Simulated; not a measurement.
# ICd3, PBE: a self-consistent calculation at fixed positions

Program: an electronic-structure code (development build), plane waves with its own PAW datasets. The system is an isolated atom, molecule or cluster in a periodic box.

## Input

Lengths are in Å, energies in eV and positions fractional. Keys for the starting density, mixing and convergence are left out.

```yaml
crystal:
  lattice:
    - [15.567654, 0.0, 0.0]
    - [0.0, 14.047175, 0.0]
    - [0.0, 0.0, 15.148943]
  atoms:
    - { symbol: I, position: [0.465537822, 0.588291766, 0.567895254] }
    - { symbol: Cd, position: [0.465638006, 0.524945745, 0.381765087] }
    - { symbol: Cd, position: [0.37149705, 0.411708234, 0.618234913] }
    - { symbol: Cd, position: [0.62850295, 0.484257647, 0.595851756] }
kpoints:
  mp_grid: { grid: [1, 1, 1], shift: [0.0, 0.0, 0.0] }
magnetization:
  spin_polarized: false
scf:
  occupations: { method: fermi_dirac }
  lower_state_search: "off"
hamiltonian:
  pseudopotentials: { kind: paw }
  xc: pbe
basis:
  ecutwfc: 420
```

## Result

- Free energy: -32273.7829 eV per cell, -8068.4457 eV per atom (its zero depends on the PAW datasets)
- Energy extrapolated to zero smearing: -32273.6639 eV per cell
- Valence electrons: 77
- k-points at the start of the run: 1
- Spin: not polarised

Electrons near each atom are the smooth valence density's integral over a sphere (radii in Å: I 1.40, Cd 1.40). The spheres may overlap, only waves up to 11 Å⁻¹ are summed, and the values aren't ionic charges.

| Atom | Electrons |
|---|---|
| I 1 | 15.09 |
| Cd 2 | 18.59 |
| Cd 3 | 18.59 |
| Cd 4 | 18.59 |

Long-wave Fourier components of the smooth valence density, as its integral over the cell times exp(-iG·r), in electrons:

| h k l | d, Å | Re | Im |
|---|---|---|---|
| 1 0 0 | 15.568 | -62.5 | -7.79 |
| 0 0 1 | 15.149 | -60.1 | 18.0 |
| 0 1 0 | 14.047 | -69.4 | -0.47 |
| 1 0 1 | 10.857 | 49.2 | -5.38 |
| 1 0 -1 | 10.857 | 48.9 | 15.4 |
| 1 1 0 | 10.429 | 53.0 | 2.02 |
| 1 -1 0 | 10.429 | 59.9 | 7.96 |
| 0 1 1 | 10.300 | 60.6 | -15.6 |
| 0 1 -1 | 10.300 | 47.8 | 13.7 |
| 1 1 1 | 8.590 | -44.6 | 4.67 |
| 1 1 -1 | 8.590 | -39.5 | -3.64 |
| 1 -1 1 | 8.590 | -40.9 | 5.38 |
| 1 -1 -1 | 8.590 | -51.5 | -18.0 |
| 2 0 0 | 7.784 | 29.4 | 14.4 |

This state isn't known to be the ground state.
